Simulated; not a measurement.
# Cu4Ge4Tm3, PBE +U: a self-consistent calculation at fixed positions

Program: an electronic-structure code (development build), plane waves with its own PAW datasets. The cell is a crystal's, with a point defect. It was generated, and needn't be a real material.

## Input

Lengths are in Å, energies in eV and positions fractional. Keys for the starting density, mixing and convergence are left out.

```yaml
crystal:
  lattice:
    - [0.054023, -0.112898, 3.938001]
    - [0.055879, -6.693133, 0.180109]
    - [6.789632, 3.344844, -1.969335]
  atoms:
    - { symbol: Cu, position: [0.327138, 0.125462, 0.63867] }
    - { symbol: Cu, position: [0.639274, 0.894898, 0.350115] }
    - { symbol: Ge, position: [0.357607, 0.512119, 0.672598] }
    - { symbol: Cu, position: [0.698556, 0.504172, 0.370734] }
    - { symbol: Tm, position: [0.151391, 0.128091, 0.280949] }
    - { symbol: Tm, position: [0.829033, 0.925347, 0.725573] }
    - { symbol: Ge, position: [0.523029, 0.78549, 0.989148] }
    - { symbol: Cu, position: [0.45231, 0.158103, 0.987723] }
    - { symbol: Ge, position: [0.273887, 0.730896, 0.442442] }
    - { symbol: Ge, position: [0.729429, 0.330142, 0.559578] }
    - { symbol: Tm, position: [0.954914, 0.500317, 0.966078] }
kpoints:
  mp_grid: { grid: [5, 3, 3], shift: [0.5, 0.5, 0.5] }
magnetization:
  spin_polarized: false
scf:
  occupations: { method: fermi_dirac }
hamiltonian:
  pseudopotentials: { kind: paw }
  xc: pbe
  hubbard:
    projectors: atomic
    sites:
      - { species: Cu, l: d, u_eff: 3.19 }
      - { species: Tm, l: f, u_eff: 3.32 }
basis:
  ecutwfc: 420
```

## Result

- Free energy: -82407.2437 eV per cell, -7491.5676 eV per atom (its zero depends on the PAW datasets)
- Energy extrapolated to zero smearing: -82407.0167 eV per cell
- Valence electrons: 201
- k-points at the start of the run: 23
- Spin: not polarised

Electrons near each atom are the smooth valence density's integral over a sphere (radii in Å: Cu 1.40, Ge 1.40, Tm 1.40). The spheres may overlap, only waves up to 11 Å⁻¹ are summed, and the values aren't ionic charges.

| Atom | Electrons |
|---|---|
| Cu 1 | 19.02 |
| Cu 2 | 18.92 |
| Ge 3 | 13.74 |
| Cu 4 | 18.92 |
| Tm 5 | 21.13 |
| Tm 6 | 21.19 |
| Ge 7 | 13.37 |
| Cu 8 | 18.60 |
| Ge 9 | 13.41 |
| Ge 10 | 13.94 |
| Tm 11 | 21.07 |

Eigenvalues of the Hubbard occupation matrices (for one spin):

- Cu 1 3d: 0.98 0.99 0.99 0.99 0.99
- Cu 2 3d: 0.98 0.99 0.99 0.99 0.99
- Cu 4 3d: 0.98 0.98 0.99 0.99 0.99
- Tm 5 4f: 0.43 0.99 0.99 0.99 0.99 0.99 0.99
- Tm 6 4f: 0.42 0.98 0.99 0.99 0.99 0.99 0.99
- Cu 8 3d: 0.99 0.99 0.99 0.99 0.99
- Tm 11 4f: 0.42 0.98 0.99 0.99 0.99 0.99 0.99

Long-wave Fourier components of the smooth valence density, as the integral over the cell of the density times exp(-iG·r), in electrons:

| h k l | d, Å | Re | Im |
|---|---|---|---|
| 0 0 1 | 6.842 | -20.4 | 4.55 |
| 0 1 0 | 6.044 | 13.1 | -6.79 |
| 0 1 -1 | 5.969 | -7.29 | -0.63 |
| 1 0 0 | 3.806 | -22.9 | 7.84 |
| 0 1 1 | 3.796 | -0.40 | -2.11 |
| 1 0 -1 | 3.754 | 6.66 | -2.66 |
| 0 1 -2 | 3.740 | -9.36 | 10.3 |
| 1 1 -1 | 3.474 | 4.38 | 4.94 |
| 0 0 2 | 3.421 | 10.5 | 18.3 |
| 0 2 -1 | 3.342 | 5.29 | -21.1 |
| 1 -1 0 | 3.311 | 6.11 | -10.7 |
| 1 1 0 | 3.138 | -31.6 | -16.2 |
| 1 1 -2 | 3.059 | -32.4 | -0.12 |
| 0 2 0 | 3.022 | 23.0 | -8.99 |

This state isn't known to be the ground state. Spin polarisation was switched off, and a magnetic state may lie much lower.
